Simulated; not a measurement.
# Ho2Se2Ti2, r2SCAN: a self-consistent calculation at fixed positions

Program: an electronic-structure code (development build), plane waves with its own PAW datasets. The cell is a known structure type with other elements put in, then strained and with its atoms displaced. It was generated, and needn't be a real material.

## Input

Lengths are in Å, energies in eV and positions fractional. Keys for the starting density, mixing and convergence are left out.

```yaml
crystal:
  lattice:
    - [4.098606, 0.10951, -0.084256]
    - [0.10951, 4.130449, 0.045876]
    - [-0.1588, 0.086464, 7.820041]
  atoms:
    - { symbol: Ho, position: [0.282284, 0.261647, 0.66518] }
    - { symbol: Ho, position: [0.778931, 0.778682, 0.363168] }
    - { symbol: Se, position: [0.241319, 0.282388, 0.237852] }
    - { symbol: Se, position: [0.751623, 0.760663, 0.759272] }
    - { symbol: Ti, position: [0.732131, 0.262608, 0.989334] }
    - { symbol: Ti, position: [0.241181, 0.818268, 0.991597] }
kpoints:
  mp_grid: { grid: [5, 4, 3], shift: [0.0, 0.5, 0.0] }
magnetization:
  spin_polarized: false
scf:
  occupations: { method: fermi_dirac }
  lower_state_search: standard
hamiltonian:
  pseudopotentials: { kind: paw }
  xc: r2scan
basis:
  ecutwfc: 500
```

## Result

- Free energy: -38626.8523 eV per cell, -6437.8087 eV per atom (its zero depends on the PAW datasets)
- Energy extrapolated to zero smearing: -38626.4273 eV per cell
- Valence electrons: 98
- k-points at the start of the run: 30
- Spin: not polarised

Electrons near each atom are the smooth valence density's integral over a sphere (radii in Å: Ho 1.40, Se 1.40, Ti 1.40). The spheres may overlap, only waves up to 11 Å⁻¹ are summed, and the values aren't ionic charges.

| Atom | Electrons |
|---|---|
| Ho 1 | 18.99 |
| Ho 2 | 18.91 |
| Se 3 | 15.16 |
| Se 4 | 15.25 |
| Ti 5 | 10.84 |
| Ti 6 | 10.84 |

Long-wave Fourier components of the smooth valence density, as its integral over the cell times exp(-iG·r), in electrons:

| h k l | d, Å | Re | Im |
|---|---|---|---|
| 0 0 1 | 7.814 | 1.55 | 3.37 |
| 0 1 0 | 4.125 | 3.08 | -0.83 |
| 1 0 0 | 4.092 | -0.05 | 0.02 |
| 0 0 2 | 3.907 | -17.4 | 3.48 |
| 1 0 -1 | 3.688 | -0.62 | 2.89 |
| 0 1 1 | 3.684 | 2.28 | -2.65 |
| 0 1 -1 | 3.613 | 0.78 | -3.36 |
| 1 0 1 | 3.564 | -0.70 | -7.74 |
| 1 1 0 | 2.987 | -33.4 | 8.54 |
| 1 0 -2 | 2.886 | 26.9 | -0.33 |
| 0 1 2 | 2.871 | -22.7 | 7.39 |
| 1 -1 0 | 2.830 | 33.8 | -2.96 |
| 0 1 -2 | 2.803 | 30.0 | -0.18 |
| 1 1 -1 | 2.802 | 24.7 | -6.02 |

This state isn't known to be the ground state.
